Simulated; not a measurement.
# Ni2NbGa, r2SCAN: a self-consistent calculation at fixed positions

Program: an electronic-structure code (development build), plane waves with its own PAW datasets. The cell is a known structure type with other elements put in, at an estimated volume. It was generated, and needn't be a real material.

## Input

Lengths are in Å, energies in eV and positions fractional. Keys for the starting density, mixing and convergence are left out.

```yaml
crystal:
  lattice:
    - [0.0, 2.916306, 2.916306]
    - [2.916306, 0.0, 2.916306]
    - [2.916306, 2.916306, 0.0]
  atoms:
    - { symbol: Ni, position: [0.25, 0.25, 0.25] }
    - { symbol: Ni, position: [0.75, 0.75, 0.75] }
    - { symbol: Nb, position: [0.5, 0.5, 0.5] }
    - { symbol: Ga, position: [0.0, 0.0, 0.0] }
kpoints:
  mp_grid: { grid: [5, 5, 5], shift: [0.0, 0.0, 0.0] }
magnetization:
  spin_polarized: false
scf:
  occupations: { method: gaussian, width: 0.01 }
  lower_state_search: "off"
hamiltonian:
  pseudopotentials: { kind: paw }
  xc: r2scan
basis:
  ecutwfc: 500
```

## Result

- Free energy: -20045.8773 eV per cell, -5011.4693 eV per atom (its zero depends on the PAW datasets)
- Energy extrapolated to zero smearing: -20045.8770 eV per cell
- Valence electrons: 62
- k-points at the start of the run: 10
- Spin: not polarised

Electrons near each atom are the smooth valence density's integral over a sphere (radii in Å: Ni 1.38, Nb 1.40, Ga 1.40). The spheres may overlap, only waves up to 11 Å⁻¹ are summed, and the values aren't ionic charges.

| Atom | Electrons |
|---|---|
| Ni 1 | 18.30 |
| Ni 2 | 18.30 |
| Nb 3 | 11.76 |
| Ga 4 | 12.72 |

Long-wave Fourier components of the smooth valence density, as the integral over the cell of the density times exp(-iG·r), in electrons:

| h k l | d, Å | Re | Im |
|---|---|---|---|
| 0 0 1 | 3.368 | 2.05 | 0.00 |
| 0 1 0 | 3.368 | 2.05 | 0.00 |
| 1 0 0 | 3.368 | 2.05 | 0.00 |
| 1 1 1 | 3.368 | 2.05 | 0.00 |
| 0 1 1 | 2.916 | -11.5 | 0.00 |
| 1 0 1 | 2.916 | -11.5 | 0.00 |
| 1 1 0 | 2.916 | -11.5 | 0.00 |
| 1 2 1 | 2.062 | 32.5 | 0.00 |
| 2 1 1 | 2.062 | 32.5 | 0.00 |
| 0 1 -1 | 2.062 | 32.5 | 0.00 |
| 1 0 -1 | 2.062 | 32.5 | 0.00 |
| 1 1 2 | 2.062 | 32.5 | 0.00 |
| 1 -1 0 | 2.062 | 32.5 | 0.00 |
| 0 1 2 | 1.759 | 3.44 | 0.00 |

This state isn't known to be the ground state. Spin polarisation was switched off, and a magnetic state may lie much lower.
